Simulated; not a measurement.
# La3Mg3Tl3, r2SCAN: a self-consistent calculation at fixed positions

Program: an electronic-structure code (development build), plane waves with its own PAW datasets. The cell is strained, with displaced atoms. It was generated, and needn't be a real material.

## Input

Lengths are in Å, energies in eV and positions fractional. Keys for the starting density, mixing and convergence are left out.

```yaml
crystal:
  lattice:
    - [7.75572, -0.046208, -0.18228]
    - [-3.917878, 6.908762, 0.091877]
    - [-0.111482, 0.000521, 4.788934]
  atoms:
    - { symbol: La, position: [0.420195, 0.009574, 0.026799] }
    - { symbol: La, position: [0.575596, 0.573816, 0.993067] }
    - { symbol: La, position: [0.007211, 0.435081, 0.008583] }
    - { symbol: Mg, position: [0.748298, 0.995468, 0.499408] }
    - { symbol: Mg, position: [0.253584, 0.261327, 0.511223] }
    - { symbol: Mg, position: [0.985922, 0.746141, 0.488825] }
    - { symbol: Tl, position: [0.006705, 0.012482, 0.983278] }
    - { symbol: Tl, position: [0.650352, 0.330204, 0.480887] }
    - { symbol: Tl, position: [0.341555, 0.68545, 0.490547] }
kpoints:
  mp_grid: { grid: [3, 3, 4], shift: [0.0, 0.0, 0.0] }
magnetization:
  spin_polarized: false
scf:
  occupations: { method: gaussian, width: 0.0451 }
  lower_state_search: "off"
hamiltonian:
  pseudopotentials: { kind: paw }
  xc: r2scan
basis:
  ecutwfc: 500
```

## Result

- Free energy: -58952.9301 eV per cell, -6550.3256 eV per atom (its zero depends on the PAW datasets)
- Energy extrapolated to zero smearing: -58952.9289 eV per cell
- Valence electrons: 102
- k-points at the start of the run: 19
- Spin: not polarised

Electrons near each atom are the smooth valence density's integral over a sphere (radii in Å: La 1.40, Mg 1.40, Tl 1.40). The spheres may overlap, only waves up to 11 Å⁻¹ are summed, and the values aren't ionic charges.

| Atom | Electrons |
|---|---|
| La 1 | 8.18 |
| La 2 | 8.16 |
| La 3 | 8.14 |
| Mg 4 | 8.87 |
| Mg 5 | 8.89 |
| Mg 6 | 8.85 |
| Tl 7 | 11.45 |
| Tl 8 | 11.53 |
| Tl 9 | 11.52 |

Long-wave Fourier components of the smooth valence density, as its integral over the cell times exp(-iG·r), in electrons:

| h k l | d, Å | Re | Im |
|---|---|---|---|
| 0 1 0 | 6.885 | 2.43 | -0.20 |
| 1 -1 0 | 6.787 | 3.48 | -0.89 |
| 1 0 0 | 6.720 | 0.53 | -0.59 |
| 0 0 1 | 4.785 | -14.3 | -2.06 |
| 1 -1 -1 | 3.988 | 6.39 | -3.70 |
| 1 0 -1 | 3.975 | 6.45 | -2.79 |
| 1 -2 0 | 3.970 | 12.1 | 8.37 |
| 0 1 -1 | 3.930 | 4.25 | -2.09 |
| 1 1 0 | 3.929 | 10.3 | 5.86 |
| 0 1 1 | 3.929 | 5.13 | -0.72 |
| 2 -1 0 | 3.874 | 12.6 | -3.54 |
| 1 -1 1 | 3.838 | 3.18 | 3.42 |
| 1 0 1 | 3.825 | 7.18 | 0.41 |
| 0 2 0 | 3.443 | 1.67 | -0.08 |

This state isn't known to be the ground state.
